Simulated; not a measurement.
# Ga4Li2N2B, a composed functional: a self-consistent calculation at fixed positions

Program: an electronic-structure code (development build), plane waves with its own PAW datasets. The cell is a crystal's, with a point defect. It was generated, and needn't be a real material.

## Input

Lengths are in Å, energies in eV and positions fractional. Keys for the starting density, mixing and convergence are left out.

```yaml
crystal:
  lattice:
    - [-2.913927, 0.022096, 2.945476]
    - [2.96226, 0.026776, 2.993808]
    - [0.00468, 6.071043, 0.048871]
  atoms:
    - { symbol: Ga, position: [0.010192, 0.50137, 0.263394] }
    - { symbol: Ga, position: [0.50646, 0.973208, 0.767654] }
    - { symbol: Ga, position: [0.999113, 0.479088, 0.756961] }
    - { symbol: Ga, position: [0.497266, 0.982412, 0.240453] }
    - { symbol: Li, position: [0.021229, 0.991387, 0.519234] }
    - { symbol: Li, position: [0.521087, 0.472786, 0.000824] }
    - { symbol: "N", position: [0.022239, 0.04441, 0.959002] }
    - { symbol: "N", position: [0.497715, 0.500956, 0.478882] }
    - { symbol: B, position: [0.698122, 0.696479, 0.52917] }
kpoints:
  mp_grid: { grid: [4, 4, 3], shift: [0.0, 0.5, 0.0] }
magnetization:
  spin_polarized: false
scf:
  occupations: { method: methfessel_paxton, width: 0.1433 }
  lower_state_search: "off"
hamiltonian:
  pseudopotentials: { kind: paw }
  xc: { exchange: r2scan, correlation: pbe }
basis:
  ecutwfc: 500
```

## Result

- Free energy: -16487.2179 eV per cell, -1831.9131 eV per atom (its zero depends on the PAW datasets)
- Energy extrapolated to zero smearing: -16487.2170 eV per cell
- Valence electrons: 71
- k-points at the start of the run: 24
- Spin: not polarised

Electrons near each atom are the smooth valence density's integral over a sphere (radii in Å: Ga 1.40, Li 1.40, N 1.02, B 1.15). The spheres may overlap, only waves up to 11 Å⁻¹ are summed, and the values aren't ionic charges.

| Atom | Electrons |
|---|---|
| Ga 1 | 12.03 |
| Ga 2 | 12.22 |
| Ga 3 | 12.19 |
| Ga 4 | 12.00 |
| Li 5 | 3.57 |
| Li 6 | 3.18 |
| N 7 | 4.52 |
| N 8 | 5.19 |
| B 9 | 4.50 |

Long-wave Fourier components of the smooth valence density, as its integral over the cell times exp(-iG·r), in electrons:

| h k l | d, Å | Re | Im |
|---|---|---|---|
| 0 0 1 | 6.070 | -1.04 | 1.26 |
| 0 1 0 | 4.211 | -0.87 | 2.28 |
| 1 0 0 | 4.143 | -0.67 | 0.96 |
| 0 1 1 | 3.481 | 6.55 | -1.41 |
| 0 1 -1 | 3.440 | 5.16 | -4.37 |
| 1 0 1 | 3.439 | 0.43 | 0.16 |
| 1 0 -1 | 3.405 | 3.23 | -3.10 |
| 0 0 2 | 3.035 | -24.7 | 4.77 |
| 1 1 0 | 2.969 | -26.8 | -4.91 |
| 1 -1 0 | 2.938 | -23.8 | 3.94 |
| 1 1 1 | 2.684 | 1.73 | -0.53 |
| 1 1 -1 | 2.650 | -2.69 | -1.22 |
| 1 -1 -1 | 2.646 | -0.92 | -0.56 |
| 1 -1 1 | 2.643 | -4.18 | 1.46 |

This state isn't known to be the ground state.
